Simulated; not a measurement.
# Sb2, r2SCAN: a self-consistent calculation at fixed positions

Program: an electronic-structure code (development build), plane waves with its own PAW datasets. The cell is strained, with displaced atoms. It was generated, and needn't be a real material.

## Input

Lengths are in Å, energies in eV and positions fractional. Keys for the starting density, mixing and convergence are left out.

```yaml
crystal:
  lattice:
    - [4.073999, 0.093361, -0.087344]
    - [-1.956146, 3.620725, 0.02769]
    - [-0.129872, -2.460985, 3.6122]
  atoms:
    - { symbol: Sb, position: [0.250181, 0.492504, 0.707828] }
    - { symbol: Sb, position: [0.764917, 0.529711, 0.280153] }
kpoints:
  mp_grid: { grid: [5, 6, 5], shift: [0.0, 0.5, 0.5] }
magnetization:
  spin_polarized: false
scf:
  occupations: { method: fermi_dirac }
  lower_state_search: "off"
hamiltonian:
  pseudopotentials: { kind: paw }
  xc: r2scan
basis:
  ecutwfc: 500
```

## Result

- Free energy: -12997.9585 eV per cell, -6498.9793 eV per atom (its zero depends on the PAW datasets)
- Energy extrapolated to zero smearing: -12997.9475 eV per cell
- Valence electrons: 30
- k-points at the start of the run: 75
- Spin: not polarised

Electrons near each atom are the smooth valence density's integral over a sphere (radii in Å: Sb 1.40). The spheres may overlap, only waves up to 11 Å⁻¹ are summed, and the values aren't ionic charges.

| Atom | Electrons |
|---|---|
| Sb 1 | 13.16 |
| Sb 2 | 13.16 |

Long-wave Fourier components of the smooth valence density, as its integral over the cell times exp(-iG·r), in electrons:

| h k l | d, Å | Re | Im |
|---|---|---|---|
| 0 0 1 | 3.599 | -4.54 | -0.17 |
| 0 1 -1 | 3.478 | 2.17 | -0.23 |
| 1 0 0 | 3.396 | 0.90 | -0.04 |
| 1 -1 0 | 3.354 | 1.35 | 0.03 |
| 1 0 -1 | 3.070 | -17.7 | 1.51 |
| 0 1 0 | 3.022 | -17.7 | 1.24 |
| 1 -1 1 | 2.889 | -17.0 | -1.02 |
| 0 1 -2 | 2.181 | 12.0 | -1.76 |
| 1 -1 -1 | 2.170 | 12.3 | -0.19 |
| 1 1 -1 | 2.137 | 12.5 | -1.95 |
| 1 0 1 | 2.124 | 12.0 | -0.12 |
| 1 -2 1 | 2.054 | 11.9 | 1.56 |
| 2 -1 0 | 2.034 | 11.9 | -0.30 |
| 1 0 -2 | 1.890 | 4.28 | -0.53 |

This state isn't known to be the ground state.
